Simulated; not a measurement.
# DyF2, PBE +U with spin-orbit coupling: a self-consistent calculation at fixed positions

Program: an electronic-structure code (development build), plane waves with its own PAW datasets. The cell is a known structure type with other elements put in, at an estimated volume, with no exact symmetry. It was generated, and needn't be a real material.

## Input

Lengths are in Å, energies in eV and positions fractional. Keys for the starting density, mixing and convergence are left out.

```yaml
crystal:
  lattice:
    - [0.0, 2.87521067, 2.87521067]
    - [2.87521067, 0.0, 2.87521067]
    - [2.87521067, 2.87521067, 0.0]
  atoms:
    - { symbol: Dy, position: [0.016796977, 0.995324324, 0.990245767] }
    - { symbol: F, position: [0.251002894, 0.259237336, 0.241962593] }
    - { symbol: F, position: [0.756591753, 0.768058138, 0.741588207] }
kpoints:
  mp_grid: { grid: [5, 5, 5], shift: [0.0, 0.0, 0.0] }
magnetization:
  noncollinear: true
  spin_orbit: true
scf:
  occupations: { method: fermi_dirac, width: 0.0128 }
hamiltonian:
  pseudopotentials: { kind: paw_fr }
  xc: pbe
  hubbard:
    projectors: all-electron-ortho-atomic
    sites: [{ species: Dy, l: f, u_eff: 3.78 }]
basis:
  ecutwfc: 420
```

## Result

- Free energy: -12236.3321 eV per cell, -4078.7774 eV per atom (its zero depends on the PAW datasets)
- Energy extrapolated to zero smearing: -12236.3321 eV per cell
- Valence electrons: 34
- k-points at the start of the run: 63
- Spin: spinor wavefunctions, with every site's spin moment under 0.01 μB

Electrons near each atom are the smooth valence density's integral over a sphere (radii in Å: Dy 1.40, F 0.96). The spheres may overlap, only waves up to 11 Å⁻¹ are summed, and the values aren't ionic charges.

| Atom | Electrons |
|---|---|
| Dy 1 | 17.93 |
| F 2 | 6.72 |
| F 3 | 6.72 |

Eigenvalues of the Hubbard occupation matrices (spin and orbital together):

- Dy 1 4f: 0.00 0.00 0.01 0.01 0.99 0.99 0.99 0.99 1.00 1.00 1.00 1.00 1.00 1.00

Long-wave Fourier components of the smooth valence density, as its integral over the cell times exp(-iG·r), in electrons:

| h k l | d, Å | Re | Im |
|---|---|---|---|
| 0 0 1 | 3.320 | 13.7 | 0.84 |
| 0 1 0 | 3.320 | 14.1 | 0.37 |
| 1 0 0 | 3.320 | 13.9 | -1.45 |
| 1 1 1 | 3.320 | 13.2 | -0.18 |
| 0 1 1 | 2.875 | 1.63 | 1.50 |
| 1 0 1 | 2.875 | 1.66 | -0.86 |
| 1 1 0 | 2.875 | 1.71 | 0.23 |
| 1 2 1 | 2.033 | 17.1 | -1.04 |
| 2 1 1 | 2.033 | 17.1 | -1.75 |
| 0 1 -1 | 2.033 | 17.1 | -1.40 |
| 1 0 -1 | 2.033 | 17.0 | -2.11 |
| 1 1 2 | 2.033 | 17.2 | 0.37 |
| 1 -1 0 | 2.033 | 17.1 | -0.71 |
| 0 1 2 | 1.734 | 7.00 | 1.09 |

A later search on this cell and these settings reached a lower state, so the state above isn't the ground state. An open f shell has many self-consistent states, and a run often ends in a higher one.
